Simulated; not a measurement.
# BaMg2Yb2Ge2, a composed functional: a self-consistent calculation at fixed positions

Program: an electronic-structure code (development build), plane waves with its own PAW datasets. The cell is a known structure type with other elements put in, at an estimated volume. It was generated, and needn't be a real material.

## Input

Lengths are in Å, energies in eV and positions fractional. Keys for the starting density, mixing and convergence are left out.

```yaml
crystal:
  lattice:
    - [4.952208, 0.0, 0.0]
    - [-2.476104, 4.288739, 0.0]
    - [0.0, -2.859156, 9.366231]
  atoms:
    - { symbol: Ba, position: [0.0, 0.0, 0.0] }
    - { symbol: Mg, position: [0.86435, 0.7287, 0.59305] }
    - { symbol: Mg, position: [0.13565, 0.2713, 0.40695] }
    - { symbol: Yb, position: [0.4296, 0.8592, 0.2888] }
    - { symbol: Yb, position: [0.5704, 0.1408, 0.7112] }
    - { symbol: Ge, position: [0.75706, 0.51412, 0.27118] }
    - { symbol: Ge, position: [0.24294, 0.48588, 0.72882] }
kpoints:
  mp_grid: { grid: [4, 5, 2], shift: [0.5, 0.5, 0.0] }
magnetization:
  spin_polarized: false
scf:
  occupations: { method: fermi_dirac }
  lower_state_search: standard
hamiltonian:
  pseudopotentials: { kind: paw }
  xc: { exchange: r2scan, correlation: pbe }
basis:
  ecutwfc: 500
```

## Result

- Free energy: -46030.5988 eV per cell, -6575.7998 eV per atom (its zero depends on the PAW datasets)
- Energy extrapolated to zero smearing: -46030.4823 eV per cell
- Valence electrons: 106
- k-points at the start of the run: 20
- Spin: not polarised

Electrons near each atom are the smooth valence density's integral over a sphere (radii in Å: Ba 1.40, Mg 1.40, Yb 1.40, Ge 1.40). The spheres may overlap, only waves up to 11 Å⁻¹ are summed, and the values aren't ionic charges.

| Atom | Electrons |
|---|---|
| Ba 1 | 7.34 |
| Mg 2 | 8.83 |
| Mg 3 | 8.83 |
| Yb 4 | 22.09 |
| Yb 5 | 22.09 |
| Ge 6 | 12.93 |
| Ge 7 | 12.93 |

Long-wave Fourier components of the smooth valence density, as its integral over the cell times exp(-iG·r), in electrons:

| h k l | d, Å | Re | Im |
|---|---|---|---|
| 0 0 1 | 9.366 | -21.8 | 0.00 |
| 0 0 2 | 4.683 | -45.8 | 0.00 |
| 0 1 -1 | 4.240 | -17.8 | 0.00 |
| 1 0 0 | 4.240 | -17.8 | 0.00 |
| 1 -1 0 | 4.240 | -17.8 | 0.00 |
| 0 1 0 | 4.102 | 4.74 | 0.00 |
| 1 0 -1 | 4.102 | 4.75 | 0.00 |
| 1 -1 1 | 4.102 | 4.75 | 0.00 |
| 0 1 -2 | 3.660 | 4.06 | 0.00 |
| 1 0 1 | 3.660 | 4.08 | 0.00 |
| 1 -1 -1 | 3.660 | 4.08 | 0.00 |
| 0 1 1 | 3.409 | 23.1 | 0.00 |
| 1 0 -2 | 3.409 | 23.1 | 0.00 |
| 1 -1 2 | 3.409 | 23.1 | 0.00 |

This state isn't known to be the ground state.
